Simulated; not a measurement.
# NiYO4, HSE06: a self-consistent calculation at fixed positions

Program: an electronic-structure code (development build), plane waves with its own PAW datasets. The cell is a known structure type with other elements put in, then strained and with its atoms displaced. It was generated, and needn't be a real material.

## Input

Lengths are in Å, energies in eV and positions fractional. Keys for the starting density, mixing and convergence are left out.

```yaml
crystal:
  lattice:
    - [2.586817, 2.669662, -0.071701]
    - [2.538048, -2.624183, -0.067394]
    - [0.146166, 0.00422, -5.428657]
  atoms:
    - { symbol: Ni, position: [0.049228, 0.005385, 0.011518], spin: 2.0 }
    - { symbol: "Y", position: [0.474658, 0.520165, 0.497259], spin: 0.0 }
    - { symbol: O, position: [0.508422, 0.001113, 0.784691], spin: 0.0 }
    - { symbol: O, position: [0.965228, 0.531812, 0.224908], spin: 0.0 }
    - { symbol: O, position: [0.454001, 0.960617, 0.246041], spin: 0.0 }
    - { symbol: O, position: [0.014066, 0.438998, 0.770683], spin: 0.0 }
kpoints:
  mp_grid: { grid: [5, 5, 4], shift: [0, 0, 0] }
magnetization:
  spin_polarized: true
scf:
  occupations: { method: gaussian, width: 0.1301 }
hamiltonian:
  pseudopotentials: { kind: paw }
  xc: hse06
basis:
  ecutwfc: 420
```

## Result

- Free energy: -11954.4688 eV per cell, -1992.4115 eV per atom (its zero depends on the PAW datasets)
- Energy extrapolated to zero smearing: -11954.4688 eV per cell
- Valence electrons: 53
- k-points at the start of the run: 51
- Spin: collinear
- Total spin moment of the cell: about 3.0 μB

Electrons near each atom are the smooth valence density's integral over a sphere (radii in Å: Ni 1.38, Y 1.40, O 0.95). The spheres may overlap, only waves up to 11 Å⁻¹ are summed, and the values aren't ionic charges. The spin moments are the program's own, from other spheres that don't overlap.

| Atom | Electrons | Spin moment, μB |
|---|---|---|
| Ni 1 | 17.25 | 1.97 |
| Y 2 | 9.01 | 0.01 |
| O 3 | 5.53 | 0.73 |
| O 4 | 5.57 | -0.27 |
| O 5 | 5.61 | -0.33 |
| O 6 | 5.51 | 0.80 |

Long-wave Fourier components of the smooth valence density, as its integral over the cell times exp(-iG·r), in electrons:

| h k l | d, Å | Re | Im |
|---|---|---|---|
| 0 0 1 | 5.423 | 10.7 | -1.48 |
| 1 0 0 | 3.713 | 7.39 | -6.01 |
| 0 1 0 | 3.647 | 8.34 | 0.65 |
| 1 0 1 | 3.122 | 18.0 | -3.87 |
| 0 1 1 | 3.081 | 22.4 | -1.69 |
| 1 0 -1 | 3.009 | 18.5 | -2.25 |
| 0 1 -1 | 2.974 | 14.6 | -0.58 |
| 0 0 2 | 2.711 | 1.36 | -0.35 |
| 1 -1 0 | 2.647 | 0.93 | -1.94 |
| 1 1 0 | 2.559 | 0.58 | -7.13 |
| 1 -1 1 | 2.379 | 2.13 | -4.96 |
| 1 -1 -1 | 2.378 | 9.44 | -3.56 |
| 1 1 1 | 2.364 | 3.86 | -5.29 |
| 1 1 -1 | 2.268 | 6.71 | -3.06 |

This state isn't known to be the ground state.
